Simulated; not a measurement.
# P2O8Al2, a composed functional: a self-consistent calculation at fixed positions

Program: an electronic-structure code (development build), plane waves with its own PAW datasets. The cell is strained, with displaced atoms. It was generated, and needn't be a real material.

## Input

Lengths are in Å, energies in eV and positions fractional. Keys for the starting density, mixing and convergence are left out.

```yaml
crystal:
  lattice:
    - [3.495226, 3.670262, 0.093996]
    - [3.356823, -3.531727, -0.031122]
    - [-0.062097, -0.12369, -7.28684]
  atoms:
    - { symbol: P, position: [0.286337, 0.318027, 0.992615] }
    - { symbol: P, position: [0.695423, 0.711954, 0.49259] }
    - { symbol: O, position: [0.586389, 0.282907, 0.067335] }
    - { symbol: O, position: [0.433117, 0.737269, 0.552646] }
    - { symbol: O, position: [0.252772, 0.601314, 0.916091] }
    - { symbol: O, position: [0.742003, 0.405706, 0.447987] }
    - { symbol: Al, position: [0.224371, 0.80641, 0.754962] }
    - { symbol: Al, position: [0.780767, 0.227697, 0.253826] }
    - { symbol: O, position: [0.245215, 0.11976, 0.825397] }
    - { symbol: O, position: [0.777235, 0.878909, 0.318073] }
    - { symbol: O, position: [0.142826, 0.245972, 0.161967] }
    - { symbol: O, position: [0.871797, 0.752519, 0.666985] }
kpoints:
  mp_grid: { grid: [4, 4, 3], shift: [0.5, 0.5, 0.0] }
magnetization:
  spin_polarized: false
scf:
  occupations: { method: fermi_dirac, width: 0.0647 }
  lower_state_search: "off"
hamiltonian:
  pseudopotentials: { kind: paw }
  xc: { exchange: { pbe: 0.3, rpw86: 0.7 }, correlation: pbe }
basis:
  ecutwfc: 420
```

## Result

- Free energy: -7200.8145 eV per cell, -600.0679 eV per atom (its zero depends on the PAW datasets)
- Energy extrapolated to zero smearing: -7200.8145 eV per cell
- Valence electrons: 64
- k-points at the start of the run: 24
- Spin: not polarised

Electrons near each atom are the smooth valence density's integral over a sphere (radii in Å: P 1.39, O 0.95, Al 1.40). The spheres may overlap, only waves up to 11 Å⁻¹ are summed, and the values aren't ionic charges.

| Atom | Electrons |
|---|---|
| P 1 | 9.69 |
| P 2 | 10.15 |
| O 3 | 5.95 |
| O 4 | 6.06 |
| O 5 | 6.13 |
| O 6 | 5.99 |
| Al 7 | 5.09 |
| Al 8 | 4.33 |
| O 9 | 6.02 |
| O 10 | 5.95 |
| O 11 | 5.96 |
| O 12 | 5.95 |

Long-wave Fourier components of the smooth valence density, as its integral over the cell times exp(-iG·r), in electrons:

| h k l | d, Å | Re | Im |
|---|---|---|---|
| 0 0 1 | 7.283 | -0.31 | 0.55 |
| 1 0 0 | 5.059 | -2.99 | 0.20 |
| 0 1 0 | 4.866 | -3.59 | 0.45 |
| 1 0 -1 | 4.227 | -10.6 | -18.7 |
| 1 0 1 | 4.087 | 11.3 | -18.2 |
| 0 1 1 | 4.067 | -10.8 | -17.5 |
| 0 1 -1 | 4.026 | 10.1 | -16.7 |
| 0 0 2 | 3.641 | 5.40 | 0.08 |
| 1 -1 0 | 3.597 | 9.06 | -0.78 |
| 1 1 0 | 3.424 | -3.35 | -0.04 |
| 1 -1 -1 | 3.269 | -4.52 | 0.50 |
| 1 -1 1 | 3.183 | 4.73 | -1.70 |
| 1 1 -1 | 3.119 | -0.80 | 9.38 |
| 1 1 1 | 3.079 | 1.04 | 8.70 |

This state isn't known to be the ground state.
